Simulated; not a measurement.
# Se4Cm2, PBE: a self-consistent calculation at fixed positions

Program: an electronic-structure code (development build), plane waves with its own PAW datasets. The cell is strained, with displaced atoms. It was generated, and needn't be a real material.

## Input

Lengths are in Å, energies in eV and positions fractional. Keys for the starting density, mixing and convergence are left out.

```yaml
crystal:
  lattice:
    - [4.047829, -0.008974, 0.005186]
    - [-0.008974, 4.013808, 0.025236]
    - [0.010597, 0.051563, 8.280323]
  atoms:
    - { symbol: Se, position: [0.062434, 0.013264, 0.012021] }
    - { symbol: Se, position: [0.520521, 0.499008, 0.999408] }
    - { symbol: Se, position: [0.516059, 0.999281, 0.65967] }
    - { symbol: Se, position: [0.046068, 0.456305, 0.352319] }
    - { symbol: Cm, position: [0.484933, 0.029947, 0.273481], spin: 7.0 }
    - { symbol: Cm, position: [0.966996, 0.464985, 0.740119], spin: -7.0 }
kpoints:
  mp_grid: { grid: [5, 5, 2], shift: [0.5, 0.0, 0.5] }
magnetization:
  spin_polarized: true
scf:
  occupations: { method: fermi_dirac, width: 0.025 }
hamiltonian:
  pseudopotentials: { kind: paw }
  xc: pbe
basis:
  ecutwfc: 420
```

## Result

- Free energy: -54272.5810 eV per cell, -9045.4302 eV per atom (its zero depends on the PAW datasets)
- Energy extrapolated to zero smearing: -54272.5786 eV per cell
- Valence electrons: 100
- k-points at the start of the run: 25
- Spin: collinear
- Total spin moment of the cell: about 0.0 μB

Electrons near each atom are the smooth valence density's integral over a sphere (radii in Å: Se 1.40, Cm 1.40). The spheres may overlap, only waves up to 11 Å⁻¹ are summed, and the values aren't ionic charges. The spin moments are the program's own, from other spheres that don't overlap.

| Atom | Electrons | Spin moment, μB |
|---|---|---|
| Se 1 | 15.07 | 0.01 |
| Se 2 | 15.06 | 0.00 |
| Se 3 | 15.18 | 0.00 |
| Se 4 | 15.23 | 0.00 |
| Cm 5 | 15.49 | 6.38 |
| Cm 6 | 15.44 | -6.48 |

Long-wave Fourier components of the smooth valence density, as its integral over the cell times exp(-iG·r), in electrons:

| h k l | d, Å | Re | Im |
|---|---|---|---|
| 0 0 1 | 8.280 | 9.51 | -0.29 |
| 0 0 2 | 4.140 | -7.86 | 0.93 |
| 1 0 0 | 4.048 | -1.54 | -4.22 |
| 0 1 0 | 4.013 | 0.52 | -9.54 |
| 1 0 1 | 3.640 | -8.00 | 0.17 |
| 1 0 -1 | 3.633 | 7.28 | -3.34 |
| 0 1 1 | 3.630 | -2.96 | -1.96 |
| 0 1 -1 | 3.594 | 1.86 | 4.59 |
| 0 1 2 | 2.900 | 1.46 | -14.0 |
| 1 0 2 | 2.898 | 4.41 | 10.9 |
| 1 0 -2 | 2.890 | -3.17 | -17.4 |
| 0 1 -2 | 2.864 | -4.46 | 20.9 |
| 1 -1 0 | 2.856 | -16.8 | -0.28 |
| 1 1 0 | 2.844 | -18.5 | -7.83 |

This state isn't known to be the ground state. An open f shell has many self-consistent states, and a run often ends in a higher one.
